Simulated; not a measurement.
# O6W2Fe2Sr4, r2SCAN: a self-consistent calculation at fixed positions

Program: an electronic-structure code (development build), plane waves with its own PAW datasets. The cell is a known structure type with other elements put in, at an estimated volume. It was generated, and needn't be a real material.

## Input

Lengths are in Å, energies in eV and positions fractional. Keys for the starting density, mixing and convergence are left out.

```yaml
crystal:
  lattice:
    - [3.736818, 0.0, 0.0]
    - [0.0, 3.736818, 0.0]
    - [0.0, 0.0, 14.404245]
  atoms:
    - { symbol: O, position: [0.75, 0.25, 0.21771] }
    - { symbol: O, position: [0.25, 0.75, 0.21771] }
    - { symbol: O, position: [0.25, 0.75, 0.78229] }
    - { symbol: O, position: [0.75, 0.25, 0.78229] }
    - { symbol: W, position: [0.75, 0.75, 0.4158] }
    - { symbol: W, position: [0.25, 0.25, 0.5842] }
    - { symbol: Fe, position: [0.75, 0.75, 0.19566] }
    - { symbol: Fe, position: [0.25, 0.25, 0.80434] }
    - { symbol: Sr, position: [0.25, 0.25, 0.3252] }
    - { symbol: Sr, position: [0.75, 0.75, 0.6748] }
    - { symbol: O, position: [0.75, 0.75, 0.0707] }
    - { symbol: O, position: [0.25, 0.25, 0.9293] }
    - { symbol: Sr, position: [0.25, 0.25, 0.091] }
    - { symbol: Sr, position: [0.75, 0.75, 0.909] }
kpoints:
  mp_grid: { grid: [5, 5, 2], shift: [0.5, 0.5, 0.0] }
magnetization:
  spin_polarized: false
scf:
  occupations: { method: fermi_dirac }
  lower_state_search: "off"
hamiltonian:
  pseudopotentials: { kind: paw }
  xc: r2scan
basis:
  ecutwfc: 500
```

## Result

- Free energy: -47393.4176 eV per cell, -3385.2441 eV per atom (its zero depends on the PAW datasets)
- Energy extrapolated to zero smearing: -47393.0761 eV per cell
- Valence electrons: 136
- k-points at the start of the run: 12
- Spin: not polarised

Electrons near each atom are the smooth valence density's integral over a sphere (radii in Å: O 0.95, W 1.40, Fe 1.40, Sr 1.40). The spheres may overlap, only waves up to 11 Å⁻¹ are summed, and the values aren't ionic charges.

| Atom | Electrons |
|---|---|
| O 1 | 5.78 |
| O 2 | 5.78 |
| O 3 | 5.78 |
| O 4 | 5.78 |
| W 5 | 12.07 |
| W 6 | 12.07 |
| Fe 7 | 17.10 |
| Fe 8 | 17.10 |
| Sr 9 | 8.43 |
| Sr 10 | 8.43 |
| O 11 | 5.75 |
| O 12 | 5.75 |
| Sr 13 | 8.20 |
| Sr 14 | 8.20 |

Long-wave Fourier components of the smooth valence density, as its integral over the cell times exp(-iG·r), in electrons:

| h k l | d, Å | Re | Im |
|---|---|---|---|
| 0 0 1 | 14.404 | 9.99 | 0.00 |
| 0 0 2 | 7.202 | -27.7 | 0.00 |
| 0 0 3 | 4.801 | -21.1 | 0.00 |
| 0 1 1 | 3.617 | 20.2 | 0.00 |
| 0 1 -1 | 3.617 | -20.2 | 0.00 |
| 1 0 1 | 3.617 | 20.2 | 0.00 |
| 1 0 -1 | 3.617 | -20.2 | 0.00 |
| 0 0 4 | 3.601 | -3.30 | 0.00 |
| 0 1 2 | 3.317 | 7.42 | 0.00 |
| 0 1 -2 | 3.317 | -7.42 | 0.00 |
| 1 0 2 | 3.317 | 7.42 | 0.00 |
| 1 0 -2 | 3.317 | -7.42 | 0.00 |
| 0 1 3 | 2.949 | 3.76 | 0.00 |
| 0 1 -3 | 2.949 | -3.76 | 0.00 |

This state isn't known to be the ground state.
